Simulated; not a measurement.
# Te4I4Th2, PBE: a self-consistent calculation at fixed positions

Program: an electronic-structure code (development build), plane waves with its own PAW datasets. The cell is a crystal's, with a point defect. It was generated, and needn't be a real material.

## Input

Lengths are in Å, energies in eV and positions fractional. Keys for the starting density, mixing and convergence are left out.

```yaml
crystal:
  lattice:
    - [7.613287, -0.049001, -0.002538]
    - [3.852605, -7.157897, 0.06631]
    - [2.79493, 0.049913, -7.127869]
  atoms:
    - { symbol: Te, position: [0.173527, 0.948877, 0.683151] }
    - { symbol: Te, position: [0.857365, 0.989095, 0.344466] }
    - { symbol: I, position: [0.146308, 0.722951, 0.973275] }
    - { symbol: Th, position: [0.913837, 0.257679, 0.003323] }
    - { symbol: Te, position: [0.677646, 0.949248, 0.091847] }
    - { symbol: Te, position: [0.330858, 0.027306, 0.8841] }
    - { symbol: Th, position: [0.376437, 0.55382, 0.28498] }
    - { symbol: I, position: [0.98791, 0.568325, 0.760052] }
    - { symbol: I, position: [0.54159, 0.440631, 0.755017] }
    - { symbol: I, position: [0.035665, 0.377121, 0.292425] }
kpoints:
  mp_grid: { grid: [3, 3, 3], shift: [0.0, 0.5, 0.0] }
magnetization:
  spin_polarized: false
scf:
  occupations: { method: fermi_dirac }
  lower_state_search: "off"
hamiltonian:
  pseudopotentials: { kind: paw }
  xc: pbe
basis:
  ecutwfc: 420
```

## Result

- Free energy: -84437.0880 eV per cell, -8443.7088 eV per atom (its zero depends on the PAW datasets)
- Energy extrapolated to zero smearing: -84436.9199 eV per cell
- Valence electrons: 156
- k-points at the start of the run: 14
- Spin: not polarised

Electrons near each atom are the smooth valence density's integral over a sphere (radii in Å: Te 1.40, I 1.40, Th 1.40). The spheres may overlap, only waves up to 11 Å⁻¹ are summed, and the values aren't ionic charges.

| Atom | Electrons |
|---|---|
| Te 1 | 14.25 |
| Te 2 | 14.05 |
| I 3 | 15.24 |
| Th 4 | 8.67 |
| Te 5 | 14.01 |
| Te 6 | 14.35 |
| Th 7 | 8.40 |
| I 8 | 15.15 |
| I 9 | 15.08 |
| I 10 | 15.08 |

Long-wave Fourier components of the smooth valence density, as its integral over the cell times exp(-iG·r), in electrons:

| h k l | d, Å | Re | Im |
|---|---|---|---|
| 0 1 0 | 7.132 | 4.69 | 6.19 |
| 0 0 1 | 7.126 | 28.8 | 11.9 |
| 1 1 0 | 6.394 | 9.78 | 6.64 |
| 1 0 0 | 6.299 | 27.6 | -12.7 |
| 1 1 1 | 5.769 | 10.2 | 11.3 |
| 1 0 1 | 5.769 | 19.3 | -13.1 |
| 0 1 -1 | 5.090 | 17.2 | 14.6 |
| 0 1 1 | 4.994 | -1.55 | 0.34 |
| 1 1 -1 | 4.143 | -21.7 | -5.42 |
| 1 0 -1 | 4.091 | -24.1 | 3.59 |
| 1 2 0 | 3.983 | -23.3 | 3.54 |
| 1 -1 0 | 3.914 | -14.8 | -0.91 |
| 1 2 1 | 3.797 | 7.40 | -1.09 |
| 1 -1 1 | 3.797 | 36.8 | -8.45 |

This state isn't known to be the ground state.
